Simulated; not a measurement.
# C2H4Cl2F2, r2SCAN: a self-consistent calculation at fixed positions

Program: an electronic-structure code (development build), plane waves with its own PAW datasets. The cell is a slab in vacuum. It was generated, and needn't be a real material.

## Input

Lengths are in Å, energies in eV and positions fractional. Keys for the starting density, mixing and convergence are left out.

```yaml
crystal:
  lattice:
    - [6.822883, 0.0, 0.0]
    - [0.20647, 4.089188, 0.0]
    - [0.0, 0.0, 21.01168099]
  atoms:
    - { symbol: C, position: [0.987956, 0.895137, 0.57783867] }
    - { symbol: C, position: [0.764696, 0.360652, 0.42077305] }
    - { symbol: H, position: [0.964923, 0.627223, 0.56647584] }
    - { symbol: H, position: [0.804894, 0.114887, 0.43599966] }
    - { symbol: H, position: [0.252358, 0.896906, 0.40453689] }
    - { symbol: H, position: [0.513904, 0.417228, 0.59546311] }
    - { symbol: Cl, position: [0.212806, 0.011521, 0.54062605] }
    - { symbol: Cl, position: [0.562537, 0.507964, 0.465535] }
    - { symbol: F, position: [0.835292, 0.057282, 0.56004744] }
    - { symbol: F, position: [0.924261, 0.547939, 0.44241468] }
kpoints:
  mp_grid: { grid: [3, 5, 1], shift: [0.0, 0.0, 0.0] }
magnetization:
  spin_polarized: false
scf:
  occupations: { method: fermi_dirac }
  lower_state_search: "off"
hamiltonian:
  pseudopotentials: { kind: paw }
  xc: r2scan
efield:
  axis: 3
  dipole_correction: true
  amplitude: -0.076
basis:
  ecutwfc: 500
```

## Result

- Free energy: -4342.4455 eV per cell, -434.2446 eV per atom (its zero depends on the PAW datasets)
- Energy extrapolated to zero smearing: -4342.3755 eV per cell
- Valence electrons: 40
- k-points at the start of the run: 8
- Spin: not polarised

Electrons near each atom are the smooth valence density's integral over a sphere (radii in Å: C 1.06, H 0.66, Cl 1.28, F 0.96). The spheres may overlap, only waves up to 11 Å⁻¹ are summed, and the values aren't ionic charges.

| Atom | Electrons |
|---|---|
| C 1 | 4.73 |
| C 2 | 4.20 |
| H 3 | 0.80 |
| H 4 | 0.88 |
| H 5 | 0.43 |
| H 6 | 0.45 |
| Cl 7 | 6.22 |
| Cl 8 | 6.28 |
| F 9 | 6.92 |
| F 10 | 6.76 |

Long-wave Fourier components of the smooth valence density, as its integral over the cell times exp(-iG·r), in electrons:

| h k l | d, Å | Re | Im |
|---|---|---|---|
| 0 0 1 | 21.012 | -36.8 | 0.34 |
| 0 0 2 | 10.506 | 27.9 | -0.58 |
| 0 0 3 | 7.004 | -15.9 | 0.64 |
| 1 0 0 | 6.814 | 9.06 | 9.02 |
| 1 0 1 | 6.482 | -5.96 | -6.31 |
| 1 0 -1 | 6.482 | -10.3 | -9.97 |
| 1 0 2 | 5.717 | 1.61 | 2.41 |
| 1 0 -2 | 5.717 | 9.45 | 9.01 |
| 0 0 4 | 5.253 | 3.67 | -0.52 |
| 1 0 3 | 4.884 | 3.11 | 1.85 |
| 1 0 -3 | 4.884 | -6.85 | -6.44 |
| 0 0 5 | 4.202 | 6.41 | 0.22 |
| 1 0 4 | 4.160 | -7.33 | -5.62 |
| 1 0 -4 | 4.160 | 3.20 | 2.95 |

This state isn't known to be the ground state.
